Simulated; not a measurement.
# B2Cl6, LDA: a self-consistent calculation at fixed positions

Program: an electronic-structure code (development build), plane waves with its own PAW datasets. The cell matches entry 1511049 of the Crystallography Open Database, at 1.015 times its volume per atom.

## Input

Lengths are in Å, energies in eV and positions fractional. Keys for the starting density, mixing and convergence are left out.

```yaml
crystal:
  lattice:
    - [6.169812, 0.0, 0.0]
    - [-3.084906, 5.343218, 0.0]
    - [0.0, 0.0, 6.63506]
  atoms:
    - { symbol: B, position: [0.3333, 0.6667, 0.25] }
    - { symbol: B, position: [0.6666, 0.3333, 0.75] }
    - { symbol: Cl, position: [0.3333, 0.0, 0.25] }
    - { symbol: Cl, position: [0.3333, 0.3333, 0.75] }
    - { symbol: Cl, position: [0.0, 0.3333, 0.25] }
    - { symbol: Cl, position: [0.6667, 0.0, 0.75] }
    - { symbol: Cl, position: [0.6667, 0.6667, 0.25] }
    - { symbol: Cl, position: [0.0, 0.6667, 0.75] }
kpoints:
  mp_grid: { grid: [4, 4, 3], shift: [0.0, 0.0, 0.0] }
magnetization:
  spin_polarized: false
scf:
  occupations: { method: fermi_dirac }
  lower_state_search: "off"
hamiltonian:
  pseudopotentials: { kind: paw }
  xc: lda
basis:
  ecutwfc: 420
```

## Result

- Free energy: -6565.4102 eV per cell, -820.6763 eV per atom (its zero depends on the PAW datasets)
- Energy extrapolated to zero smearing: -6565.4102 eV per cell
- Valence electrons: 48
- k-points at the start of the run: 20
- Spin: not polarised

Electrons near each atom are the smooth valence density's integral over a sphere (radii in Å: B 1.15, Cl 1.28). The spheres may overlap, only waves up to 11 Å⁻¹ are summed, and the values aren't ionic charges.

| Atom | Electrons |
|---|---|
| B 1 | 2.25 |
| B 2 | 2.25 |
| Cl 3 | 6.06 |
| Cl 4 | 6.06 |
| Cl 5 | 6.06 |
| Cl 6 | 6.06 |
| Cl 7 | 6.06 |
| Cl 8 | 6.06 |

Long-wave Fourier components of the smooth valence density, as its integral over the cell times exp(-iG·r), in electrons:

| h k l | d, Å | Re | Im |
|---|---|---|---|
| 0 1 0 | 5.343 | -2.02 | 0.00 |
| 1 0 0 | 5.343 | -2.02 | 0.00 |
| 1 -1 0 | 5.343 | -2.02 | 0.00 |
| 0 1 1 | 4.162 | 2.93 | 0.00 |
| 0 1 -1 | 4.162 | -2.93 | 0.00 |
| 1 0 1 | 4.162 | -2.93 | 0.00 |
| 1 0 -1 | 4.162 | 2.93 | 0.00 |
| 1 -1 1 | 4.162 | 2.93 | 0.00 |
| 1 -1 -1 | 4.162 | -2.93 | 0.00 |
| 0 0 2 | 3.317 | -25.9 | 0.00 |
| 1 1 0 | 3.085 | -8.56 | 0.00 |
| 1 -2 0 | 3.085 | -8.56 | 0.00 |
| 2 -1 0 | 3.085 | -8.56 | 0.00 |
| 0 1 2 | 2.818 | 1.10 | 0.00 |

This state isn't known to be the ground state.
